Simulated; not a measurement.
# Cl8Be2, a composed functional: a self-consistent calculation at fixed positions

Program: an electronic-structure code (development build), plane waves with its own PAW datasets. The cell is a known structure type with other elements put in, then strained and with its atoms displaced. It was generated, and needn't be a real material.

## Input

Lengths are in Å, energies in eV and positions fractional. Keys for the starting density, mixing and convergence are left out.

```yaml
crystal:
  lattice:
    - [-4.148819, 4.126557, 3.767272]
    - [4.183501, -4.111593, 3.789138]
    - [3.937688, 3.900461, -3.750677]
  atoms:
    - { symbol: Cl, position: [0.365416, 0.782255, 0.540363] }
    - { symbol: Cl, position: [0.792644, 0.739421, 0.427374] }
    - { symbol: Cl, position: [0.747824, 0.8284, 0.958166] }
    - { symbol: Cl, position: [0.775664, 0.349811, 0.034508] }
    - { symbol: Cl, position: [0.622404, 0.193692, 0.432359] }
    - { symbol: Cl, position: [0.176357, 0.598083, 0.895434] }
    - { symbol: Cl, position: [0.261132, 0.20247, 0.089633] }
    - { symbol: Cl, position: [0.202208, 0.247935, 0.566169] }
    - { symbol: Be, position: [0.113953, 0.874067, 0.233561] }
    - { symbol: Be, position: [0.856618, 0.103492, 0.735542] }
kpoints:
  mp_grid: { grid: [2, 2, 2], shift: [0, 0, 0] }
magnetization:
  spin_polarized: false
scf:
  occupations: { method: fermi_dirac }
hamiltonian:
  pseudopotentials: { kind: paw }
  xc: { exchange: pbe, correlation: pbe, exx: { coeff: 0.19 } }
basis:
  ecutwfc: 420
```

## Result

The hybrid ran on the mesh above. Its free energy and density were then corrected to a 3×3×3 mesh, by adding the change that a PBE run showed between the two meshes.

- Free energy: -8823.2903 eV per cell, -882.3290 eV per atom (its zero depends on the PAW datasets)
- Valence electrons: 60
- k-points at the start of the run: 8
- Spin: not polarised

Electrons near each atom are the smooth valence density's integral over a sphere (radii in Å: Cl 1.28, Be 1.31). The spheres may overlap, only waves up to 11 Å⁻¹ are summed, and the values aren't ionic charges.

| Atom | Electrons |
|---|---|
| Cl 1 | 5.98 |
| Cl 2 | 5.99 |
| Cl 3 | 6.01 |
| Cl 4 | 5.98 |
| Cl 5 | 5.98 |
| Cl 6 | 5.96 |
| Cl 7 | 5.98 |
| Cl 8 | 5.98 |
| Be 9 | 0.92 |
| Be 10 | 0.92 |

Long-wave Fourier components of the smooth valence density, as its integral over the cell times exp(-iG·r), in electrons:

| h k l | d, Å | Re | Im |
|---|---|---|---|
| 1 -1 0 | 5.858 | 1.06 | 0.99 |
| 0 0 1 | 5.559 | -0.64 | -0.43 |
| 0 1 0 | 5.556 | 0.84 | -1.42 |
| 1 0 0 | 5.511 | -0.21 | 0.46 |
| 1 0 -1 | 5.503 | 1.40 | 0.42 |
| 0 1 -1 | 5.487 | -0.95 | 0.60 |
| 1 -1 -1 | 4.056 | 6.90 | 2.48 |
| 1 -1 1 | 4.009 | -6.84 | -2.27 |
| 1 1 -1 | 3.778 | 0.79 | 0.56 |
| 1 -2 0 | 3.330 | 11.6 | -0.43 |
| 2 -1 -1 | 3.313 | -8.27 | 0.30 |
| 1 -2 1 | 3.303 | 7.65 | 0.36 |
| 2 -1 0 | 3.302 | 8.87 | -0.06 |
| 0 1 1 | 3.223 | -7.20 | -3.08 |

This state isn't known to be the ground state.
